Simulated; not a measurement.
# RbVO3, HSE06: a self-consistent calculation at fixed positions

Program: an electronic-structure code (development build), plane waves with its own PAW datasets. The cell is a known structure type with other elements put in, at an estimated volume. It was generated, and needn't be a real material.

## Input

Lengths are in Å, energies in eV and positions fractional. Keys for the starting density, mixing and convergence are left out.

```yaml
crystal:
  lattice:
    - [3.985981, 0.0, 0.0]
    - [0.0, 3.985981, 0.0]
    - [0.0, 0.0, 4.290701]
  atoms:
    - { symbol: Rb, position: [0.0, 0.0, 0.0], spin: 0.0 }
    - { symbol: V, position: [0.5, 0.5, 0.5251], spin: 2.0 }
    - { symbol: O, position: [0.5, 0.5, 0.9509], spin: 0.0 }
    - { symbol: O, position: [0.5, 0.0, 0.4742], spin: 0.0 }
    - { symbol: O, position: [0.0, 0.5, 0.4742], spin: 0.0 }
kpoints:
  mp_grid: { grid: [3, 3, 3], shift: [0, 0, 0] }
magnetization:
  spin_polarized: true
scf:
  occupations: { method: fermi_dirac }
hamiltonian:
  pseudopotentials: { kind: paw }
  xc: hse06
basis:
  ecutwfc: 420
```

## Result

The hybrid ran on the mesh above. Its free energy and density were then corrected to a 5×5×4 mesh, by adding the change that a PBE run showed between the two meshes.

- Free energy: -7884.0364 eV per cell, -1576.8073 eV per atom (its zero depends on the PAW datasets)
- Valence electrons: 40
- k-points at the start of the run: 6
- Spin: collinear, with every site's spin moment under 0.01 μB

Electrons near each atom are the smooth valence density's integral over a sphere (radii in Å: Rb 1.40, V 1.40, O 0.95). The spheres may overlap, only waves up to 11 Å⁻¹ are summed, and the values aren't ionic charges.

| Atom | Electrons |
|---|---|
| Rb 1 | 7.55 |
| V 2 | 12.60 |
| O 3 | 5.59 |
| O 4 | 5.62 |
| O 5 | 5.62 |

Long-wave Fourier components of the smooth valence density, as its integral over the cell times exp(-iG·r), in electrons:

| h k l | d, Å | Re | Im |
|---|---|---|---|
| 0 0 1 | 4.291 | -9.16 | 1.51 |
| 0 1 0 | 3.986 | -8.92 | 0.00 |
| 1 0 0 | 3.986 | -8.92 | 0.00 |
| 0 1 1 | 2.920 | 7.59 | -2.65 |
| 0 1 -1 | 2.920 | 7.59 | 2.65 |
| 1 0 1 | 2.920 | 7.59 | -2.65 |
| 1 0 -1 | 2.920 | 7.59 | 2.65 |
| 1 1 0 | 2.818 | 7.13 | 0.00 |
| 1 -1 0 | 2.818 | 7.13 | 0.00 |
| 1 1 1 | 2.356 | 6.99 | 3.40 |
| 1 1 -1 | 2.356 | 6.99 | -3.40 |
| 1 -1 1 | 2.356 | 6.99 | 3.40 |
| 1 -1 -1 | 2.356 | 6.99 | -3.40 |
| 0 0 2 | 2.145 | 16.8 | 2.16 |

This state isn't known to be the ground state. A hybrid can settle in a wrong state on a partly filled d or f shell, so these values are doubtful.
